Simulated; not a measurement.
# PCu5HfBi4, r2SCAN: a self-consistent calculation at fixed positions

Program: an electronic-structure code (development build), plane waves with its own PAW datasets. The cell is a stack of two films. It was generated, and needn't be a real material.

## Input

Lengths are in Å, energies in eV and positions fractional. Keys for the starting density, mixing and convergence are left out.

```yaml
crystal:
  lattice:
    - [3.900884, 0.02979, 0.011771]
    - [0.052038, 6.887973, 0.006023]
    - [0.027949, 0.008186, 9.326098]
  atoms:
    - { symbol: P, position: [0.493631, 0.795929, 0.168704] }
    - { symbol: Cu, position: [0.56618, 0.216246, 0.203814] }
    - { symbol: Hf, position: [0.995608, 0.565606, 0.108337] }
    - { symbol: Bi, position: [0.533718, 0.190041, 0.717971] }
    - { symbol: Bi, position: [0.523692, 0.854663, 0.412628] }
    - { symbol: Cu, position: [0.008581, 0.425264, 0.707392] }
    - { symbol: Cu, position: [0.024765, 0.568354, 0.43835] }
    - { symbol: Bi, position: [0.961656, 0.753212, 0.742079] }
    - { symbol: Bi, position: [0.025745, 0.261966, 0.386935] }
    - { symbol: Cu, position: [0.532817, 0.526201, 0.561329] }
    - { symbol: Cu, position: [0.497255, 0.510646, 0.904025] }
kpoints:
  mp_grid: { grid: [5, 3, 2], shift: [0.5, 0.0, 0.0] }
magnetization:
  spin_polarized: false
scf:
  occupations: { method: fermi_dirac }
  lower_state_search: "off"
hamiltonian:
  pseudopotentials: { kind: paw }
  xc: r2scan
basis:
  ecutwfc: 500
```

## Result

- Free energy: -99286.7889 eV per cell, -9026.0717 eV per atom (its zero depends on the PAW datasets)
- Energy extrapolated to zero smearing: -99286.7028 eV per cell
- Valence electrons: 186
- k-points at the start of the run: 16
- Spin: not polarised

Electrons near each atom are the smooth valence density's integral over a sphere (radii in Å: P 1.39, Cu 1.40, Hf 1.40, Bi 1.40). The spheres may overlap, only waves up to 11 Å⁻¹ are summed, and the values aren't ionic charges.

| Atom | Electrons |
|---|---|
| P 1 | 4.77 |
| Cu 2 | 18.34 |
| Hf 3 | 23.78 |
| Bi 4 | 12.94 |
| Bi 5 | 13.04 |
| Cu 6 | 19.09 |
| Cu 7 | 19.20 |
| Bi 8 | 12.95 |
| Bi 9 | 13.17 |
| Cu 10 | 18.87 |
| Cu 11 | 18.45 |

Long-wave Fourier components of the smooth valence density, as its integral over the cell times exp(-iG·r), in electrons:

| h k l | d, Å | Re | Im |
|---|---|---|---|
| 0 0 1 | 9.326 | -22.9 | 2.21 |
| 0 1 0 | 6.887 | -72.6 | -2.34 |
| 0 1 1 | 5.545 | -3.37 | -15.1 |
| 0 1 -1 | 5.536 | 2.20 | 15.6 |
| 0 0 2 | 4.663 | -10.3 | -10.4 |
| 1 0 0 | 3.901 | 2.55 | 10.9 |
| 0 1 2 | 3.864 | -28.8 | 39.0 |
| 0 1 -2 | 3.858 | -17.2 | 15.7 |
| 1 0 1 | 3.606 | -4.61 | -1.73 |
| 1 0 -1 | 3.591 | -6.12 | 3.53 |
| 0 2 0 | 3.444 | 19.1 | -20.9 |
| 1 1 0 | 3.416 | -23.8 | 18.4 |
| 1 -1 0 | 3.372 | -30.0 | -13.4 |
| 0 2 1 | 3.232 | -13.6 | 9.48 |

This state isn't known to be the ground state.
